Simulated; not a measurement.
# TmF3Rb, PBE +U with spin-orbit coupling: a self-consistent calculation at fixed positions

Program: an electronic-structure code (development build), plane waves with its own PAW datasets. The cell is a known structure type with other elements put in, at an estimated volume, with no exact symmetry. It was generated, and needn't be a real material.

## Input

Lengths are in Å, energies in eV and positions fractional. Keys for the starting density, mixing and convergence are left out.

```yaml
crystal:
  lattice:
    - [4.60206424, 0.0, 0.0]
    - [0.0, 4.60206424, 0.0]
    - [0.0, 0.0, 4.60206424]
  atoms:
    - { symbol: Tm, position: [0.004399544, 5.3927e-05, 0.01216505] }
    - { symbol: F, position: [0.530605148, 0.957184794, 0.990546721] }
    - { symbol: F, position: [0.996403354, 0.511305909, 0.998854291] }
    - { symbol: F, position: [0.024639585, 0.036212603, 0.486341678] }
    - { symbol: Rb, position: [0.496646887, 0.48413669, 0.49346523] }
kpoints:
  mp_grid: { grid: [4, 4, 4], shift: [0.0, 0.0, 0.0] }
magnetization:
  noncollinear: true
  spin_orbit: true
scf:
  occupations: { method: fermi_dirac }
hamiltonian:
  pseudopotentials: { kind: paw_fr }
  xc: pbe
  hubbard:
    projectors: all-electron-ortho-atomic
    sites: [{ species: Tm, l: f, u_eff: 6.77 }]
basis:
  ecutwfc: 420
```

## Result

- Free energy: -18625.7580 eV per cell, -3725.1516 eV per atom (its zero depends on the PAW datasets)
- Energy extrapolated to zero smearing: -18625.6864 eV per cell
- Valence electrons: 53
- k-points at the start of the run: 36
- Spin: spinor wavefunctions, with every site's spin moment under 0.01 μB

Electrons near each atom are the smooth valence density's integral over a sphere (radii in Å: Tm 1.40, F 0.96, Rb 1.40). The spheres may overlap, only waves up to 11 Å⁻¹ are summed, and the values aren't ionic charges.

| Atom | Electrons |
|---|---|
| Tm 1 | 20.92 |
| F 2 | 6.71 |
| F 3 | 6.70 |
| F 4 | 6.71 |
| Rb 5 | 7.45 |

Eigenvalues of the Hubbard occupation matrices (spin and orbital together):

- Tm 1 4f: 0.38 0.38 1.00 1.00 1.00 1.00 1.00 1.00 1.00 1.00 1.00 1.00 1.00 1.00

Long-wave Fourier components of the smooth valence density, as its integral over the cell times exp(-iG·r), in electrons:

| h k l | d, Å | Re | Im |
|---|---|---|---|
| 0 0 1 | 4.602 | 19.2 | -1.83 |
| 0 1 0 | 4.602 | 18.9 | 0.10 |
| 1 0 0 | 4.602 | 19.3 | -0.27 |
| 0 1 1 | 3.254 | 15.0 | 2.43 |
| 0 1 -1 | 3.254 | 15.5 | 4.97 |
| 1 0 1 | 3.254 | 15.3 | -0.10 |
| 1 0 -1 | 3.254 | 15.7 | 3.62 |
| 1 1 0 | 3.254 | 14.9 | -2.24 |
| 1 -1 0 | 3.254 | 16.0 | 1.64 |
| 1 1 1 | 2.657 | -3.91 | -1.09 |
| 1 1 -1 | 2.657 | -3.58 | 2.95 |
| 1 -1 1 | 2.657 | -3.72 | -0.72 |
| 1 -1 -1 | 2.657 | -3.43 | 3.33 |
| 0 0 2 | 2.301 | 29.5 | -0.40 |

A later search on this cell and these settings reached a state 320 meV per atom lower, so the state above isn't the ground state. An open f shell has many self-consistent states, and a run often ends in a higher one.
